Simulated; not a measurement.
# I7, PBE: a self-consistent calculation at fixed positions

Program: an electronic-structure code (development build), plane waves with its own PAW datasets. The system is an isolated atom, molecule or cluster in a periodic box.

## Input

Lengths are in Å, energies in eV and positions fractional. Keys for the starting density, mixing and convergence are left out.

```yaml
crystal:
  lattice:
    - [14.138979, 0.0, 0.0]
    - [0.0, 14.114209, 0.0]
    - [0.0, 0.0, 14.46702]
  atoms:
    - { symbol: I, position: [0.467014633, 0.474819736, 0.73873438], spin: 0.1429 }
    - { symbol: I, position: [0.53391579, 0.73351159, 0.407270406], spin: 0.1429 }
    - { symbol: I, position: [0.277595328, 0.442994796, 0.59258872], spin: 0.1429 }
    - { symbol: I, position: [0.722404672, 0.560777236, 0.42013511], spin: 0.1429 }
    - { symbol: I, position: [0.468602395, 0.26648841, 0.597574703], spin: 0.1429 }
    - { symbol: I, position: [0.531840547, 0.531780343, 0.26126562], spin: 0.1429 }
    - { symbol: I, position: [0.48934935, 0.49929137, 0.507887552], spin: 0.1429 }
kpoints:
  mp_grid: { grid: [1, 1, 1], shift: [0.0, 0.0, 0.0] }
magnetization:
  spin_polarized: true
scf:
  occupations: { method: fermi_dirac, width: 0.0908 }
hamiltonian:
  pseudopotentials: { kind: paw }
  xc: pbe
basis:
  ecutwfc: 420
```

## Result

- Free energy: -52585.7067 eV per cell, -7512.2438 eV per atom (its zero depends on the PAW datasets)
- Energy extrapolated to zero smearing: -52585.5127 eV per cell
- Valence electrons: 119
- k-points at the start of the run: 1
- Spin: collinear
- Total spin moment of the cell: about 6.4 μB

Electrons near each atom are the smooth valence density's integral over a sphere (radii in Å: I 1.40). The spheres may overlap, only waves up to 11 Å⁻¹ are summed, and the values aren't ionic charges. The spin moments are the program's own, from other spheres that don't overlap.

| Atom | Electrons | Spin moment, μB |
|---|---|---|
| I 1 | 14.90 | 0.76 |
| I 2 | 14.89 | 0.79 |
| I 3 | 14.91 | 0.68 |
| I 4 | 14.89 | 0.74 |
| I 5 | 14.90 | 0.76 |
| I 6 | 14.89 | 0.78 |
| I 7 | 14.84 | 0.79 |

Long-wave Fourier components of the smooth valence density, as its integral over the cell times exp(-iG·r), in electrons:

| h k l | d, Å | Re | Im |
|---|---|---|---|
| 0 0 1 | 14.467 | -74.5 | 2.35 |
| 1 0 0 | 14.139 | -86.9 | -0.94 |
| 0 1 0 | 14.114 | -83.2 | 0.97 |
| 1 0 1 | 10.112 | 75.6 | -1.22 |
| 1 0 -1 | 10.112 | 22.4 | 1.54 |
| 0 1 1 | 10.103 | 76.4 | -2.81 |
| 0 1 -1 | 10.103 | 17.0 | 1.25 |
| 1 1 0 | 9.989 | 36.2 | 0.73 |
| 1 -1 0 | 9.989 | 74.5 | 1.87 |
| 1 1 1 | 8.220 | -54.8 | 0.78 |
| 1 1 -1 | 8.220 | 35.3 | -1.33 |
| 1 -1 1 | 8.220 | -37.4 | 0.30 |
| 1 -1 -1 | 8.220 | -41.7 | -1.91 |
| 0 0 2 | 7.234 | 10.3 | -3.00 |

This state isn't known to be the ground state.
